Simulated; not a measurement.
# Ca6In6, PBE with spin-orbit coupling: a self-consistent calculation at fixed positions

Program: an electronic-structure code (development build), plane waves with its own PAW datasets. The cell is a known structure type with other elements put in, then strained and with its atoms displaced. It was generated, and needn't be a real material.

## Input

Lengths are in Å, energies in eV and positions fractional. Keys for the starting density, mixing and convergence are left out.

```yaml
crystal:
  lattice:
    - [7.751468, -0.042635, -0.045211]
    - [-3.912657, 6.952727, -0.038965]
    - [-0.034067, -0.05357, 5.928963]
  atoms:
    - { symbol: Ca, position: [0.651778, 0.001153, 0.485096] }
    - { symbol: Ca, position: [0.364128, 0.364388, 0.512701] }
    - { symbol: Ca, position: [0.998375, 0.641006, 0.499253] }
    - { symbol: In, position: [0.988912, 0.999366, 0.293377] }
    - { symbol: In, position: [0.986976, 0.989517, 0.722625] }
    - { symbol: In, position: [0.33336, 0.661735, 0.215126] }
    - { symbol: In, position: [0.325795, 0.668417, 0.787379] }
    - { symbol: In, position: [0.645577, 0.321727, 0.208349] }
    - { symbol: In, position: [0.660358, 0.344757, 0.766506] }
    - { symbol: Ca, position: [0.316384, 0.003375, 0.992556] }
    - { symbol: Ca, position: [0.685968, 0.68572, 0.989093] }
    - { symbol: Ca, position: [0.992684, 0.305498, 0.005995] }
kpoints:
  mp_grid: { grid: [3, 3, 3], shift: [0.5, 0.5, 0.5] }
magnetization:
  noncollinear: true
  spin_orbit: true
scf:
  occupations: { method: fermi_dirac }
hamiltonian:
  pseudopotentials: { kind: paw_fr }
  xc: pbe
basis:
  ecutwfc: 420
```

## Result

- Free energy: -44498.6820 eV per cell, -3708.2235 eV per atom (its zero depends on the PAW datasets)
- Energy extrapolated to zero smearing: -44498.5122 eV per cell
- Valence electrons: 138
- k-points at the start of the run: 14
- Spin: spinor wavefunctions, with every site's spin moment under 0.01 μB

Electrons near each atom are the smooth valence density's integral over a sphere (radii in Å: Ca 1.40, In 1.40). The spheres may overlap, only waves up to 11 Å⁻¹ are summed, and the values aren't ionic charges.

| Atom | Electrons |
|---|---|
| Ca 1 | 8.53 |
| Ca 2 | 8.55 |
| Ca 3 | 8.52 |
| In 4 | 11.73 |
| In 5 | 11.74 |
| In 6 | 11.74 |
| In 7 | 11.74 |
| In 8 | 11.72 |
| In 9 | 11.74 |
| Ca 10 | 8.57 |
| Ca 11 | 8.59 |
| Ca 12 | 8.54 |

Long-wave Fourier components of the smooth valence density, as its integral over the cell times exp(-iG·r), in electrons:

| h k l | d, Å | Re | Im |
|---|---|---|---|
| 0 1 0 | 6.930 | -0.42 | 0.51 |
| 1 -1 0 | 6.797 | 1.65 | 0.12 |
| 1 0 0 | 6.734 | -1.57 | 1.48 |
| 0 0 1 | 5.928 | 4.18 | 1.03 |
| 0 1 -1 | 4.545 | -2.77 | 1.76 |
| 1 0 -1 | 4.492 | -5.63 | -2.08 |
| 1 -1 -1 | 4.471 | -7.57 | -1.15 |
| 0 1 1 | 4.465 | -5.77 | -1.48 |
| 1 -1 1 | 4.464 | -2.49 | 1.51 |
| 1 0 1 | 4.408 | -5.26 | -0.88 |
| 1 -2 0 | 3.988 | 35.6 | 1.85 |
| 1 1 0 | 3.950 | 36.6 | 4.30 |
| 2 -1 0 | 3.875 | 33.7 | 6.44 |
| 0 2 0 | 3.465 | 1.62 | 0.07 |

This state isn't known to be the ground state.
